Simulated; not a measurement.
# B6Cr2Th, PBE: a self-consistent calculation at fixed positions

Program: an electronic-structure code (development build), plane waves with its own PAW datasets. The cell matches entry 1511595 of the Crystallography Open Database, at 1.020 times its volume per atom.

## Input

Lengths are in Å, energies in eV and positions fractional. Keys for the starting density, mixing and convergence are left out.

```yaml
crystal:
  lattice:
    - [-1.589655, 3.317738, 4.21022]
    - [3.17931, 0.0, 0.0]
    - [1.589655, 3.317738, -4.21022]
  atoms:
    - { symbol: B, position: [0.5396, 0.3031, 0.9334] }
    - { symbol: B, position: [0.0666, 0.3031, 0.4604] }
    - { symbol: B, position: [0.4604, 0.6969, 0.0666] }
    - { symbol: B, position: [0.9334, 0.6969, 0.5396] }
    - { symbol: Cr, position: [0.3459, 0.8459, 0.6541] }
    - { symbol: Cr, position: [0.6541, 0.1541, 0.3459] }
    - { symbol: Th, position: [0.0, 0.0, 0.0] }
    - { symbol: B, position: [0.6423, 0.5, 0.6423] }
    - { symbol: B, position: [0.3577, 0.5, 0.3577] }
kpoints:
  mp_grid: { grid: [4, 6, 4], shift: [0.0, 0.5, 0.0] }
magnetization:
  spin_polarized: false
scf:
  occupations: { method: fermi_dirac }
  lower_state_search: "off"
hamiltonian:
  pseudopotentials: { kind: paw }
  xc: pbe
basis:
  ecutwfc: 420
```

## Result

- Free energy: -20929.9900 eV per cell, -2325.5544 eV per atom (its zero depends on the PAW datasets)
- Energy extrapolated to zero smearing: -20929.9261 eV per cell
- Valence electrons: 58
- k-points at the start of the run: 30
- Spin: not polarised

Electrons near each atom are the smooth valence density's integral over a sphere (radii in Å: B 1.15, Cr 1.40, Th 1.40). The spheres may overlap, only waves up to 11 Å⁻¹ are summed, and the values aren't ionic charges.

| Atom | Electrons |
|---|---|
| B 1 | 3.25 |
| B 2 | 3.25 |
| B 3 | 3.25 |
| B 4 | 3.25 |
| Cr 5 | 14.15 |
| Cr 6 | 14.15 |
| Th 7 | 8.72 |
| B 8 | 3.30 |
| B 9 | 3.30 |

Long-wave Fourier components of the smooth valence density, as its integral over the cell times exp(-iG·r), in electrons:

| h k l | d, Å | Re | Im |
|---|---|---|---|
| 0 0 1 | 5.212 | -8.82 | 0.00 |
| 1 0 0 | 5.212 | -8.82 | 0.00 |
| 1 0 -1 | 4.210 | -3.82 | 0.00 |
| 1 0 1 | 3.318 | 17.6 | 0.00 |
| 0 1 0 | 2.974 | 9.70 | 0.00 |
| 1 -1 -1 | 2.974 | 9.70 | 0.00 |
| 0 1 1 | 2.867 | -12.8 | 0.00 |
| 1 -1 0 | 2.867 | -12.8 | 0.00 |
| 0 0 2 | 2.606 | -0.46 | 0.00 |
| 2 0 0 | 2.606 | -0.46 | 0.00 |
| 1 0 -2 | 2.585 | 17.9 | 0.00 |
| 2 0 -1 | 2.585 | 17.9 | 0.00 |
| 0 1 -1 | 2.370 | 8.51 | 0.00 |
| 1 1 0 | 2.370 | 8.51 | 0.00 |

This state isn't known to be the ground state.
